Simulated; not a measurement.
# La2B2Al4Ru4, a composed functional: a self-consistent calculation at fixed positions

Program: an electronic-structure code (development build), plane waves with its own PAW datasets. The cell is a crystal's, with a point defect. It was generated, and needn't be a real material.

## Input

Lengths are in Å, energies in eV and positions fractional. Keys for the starting density, mixing and convergence are left out.

```yaml
crystal:
  lattice:
    - [8.92198, 0.080707, -0.346853]
    - [0.040353, 4.190782, 0.016732]
    - [-0.233183, 0.022498, 5.510956]
  atoms:
    - { symbol: La, position: [0.002776, 0.993345, 0.493307] }
    - { symbol: La, position: [0.492163, 0.988934, 0.49978] }
    - { symbol: B, position: [0.999772, 0.012869, 0.996922] }
    - { symbol: B, position: [0.489447, 0.007436, 0.006791] }
    - { symbol: Al, position: [0.248625, 0.503219, 0.248556] }
    - { symbol: Al, position: [0.760356, 0.497508, 0.257026] }
    - { symbol: Ru, position: [0.249424, 0.509508, 0.737188] }
    - { symbol: Al, position: [0.760367, 0.520835, 0.752536] }
    - { symbol: Ru, position: [0.005537, 0.47796, 8.2e-05] }
    - { symbol: Ru, position: [0.502859, 0.473427, 0.011082] }
    - { symbol: Ru, position: [0.253085, 0.99966, 0.009471] }
    - { symbol: Al, position: [0.752065, 0.028925, 0.980835] }
kpoints:
  mp_grid: { grid: [2, 4, 4], shift: [0.0, 0.0, 0.0] }
magnetization:
  spin_polarized: false
scf:
  occupations: { method: cold, width: 0.0596 }
  lower_state_search: "off"
hamiltonian:
  pseudopotentials: { kind: paw }
  xc: { exchange: { rpw86: 0.24, pbe: 0.76 }, correlation: lyp }
basis:
  ecutwfc: 420
```

## Result

- Free energy: -38538.9149 eV per cell, -3211.5762 eV per atom (its zero depends on the PAW datasets)
- Energy extrapolated to zero smearing: -38538.9150 eV per cell
- Valence electrons: 104
- k-points at the start of the run: 20
- Spin: not polarised

Electrons near each atom are the smooth valence density's integral over a sphere (radii in Å: La 1.40, B 1.15, Al 1.40, Ru 1.40). The spheres may overlap, only waves up to 11 Å⁻¹ are summed, and the values aren't ionic charges.

| Atom | Electrons |
|---|---|
| La 1 | 8.27 |
| La 2 | 8.24 |
| B 3 | 3.08 |
| B 4 | 3.11 |
| Al 5 | 2.52 |
| Al 6 | 2.32 |
| Ru 7 | 15.20 |
| Al 8 | 2.40 |
| Ru 9 | 15.50 |
| Ru 10 | 15.41 |
| Ru 11 | 15.43 |
| Al 12 | 2.47 |

Long-wave Fourier components of the smooth valence density, as its integral over the cell times exp(-iG·r), in electrons:

| h k l | d, Å | Re | Im |
|---|---|---|---|
| 1 0 0 | 8.898 | 0.17 | -26.1 |
| 0 0 1 | 5.498 | 30.7 | 9.76 |
| 1 0 -1 | 4.856 | -10.6 | -11.0 |
| 1 0 1 | 4.516 | 9.96 | -9.19 |
| 2 0 0 | 4.449 | 11.6 | 0.18 |
| 0 1 0 | 4.190 | -10.3 | -2.64 |
| 1 1 0 | 3.819 | 0.37 | -0.23 |
| 1 -1 0 | 3.763 | -1.27 | -0.45 |
| 2 0 -1 | 3.604 | 4.19 | 9.87 |
| 0 1 1 | 3.347 | -15.8 | -14.0 |
| 2 0 1 | 3.329 | 4.66 | -11.0 |
| 0 1 -1 | 3.318 | -13.9 | 5.55 |
| 1 1 -1 | 3.176 | 9.88 | -9.34 |
| 1 -1 -1 | 3.169 | 9.99 | -9.06 |

This state isn't known to be the ground state.
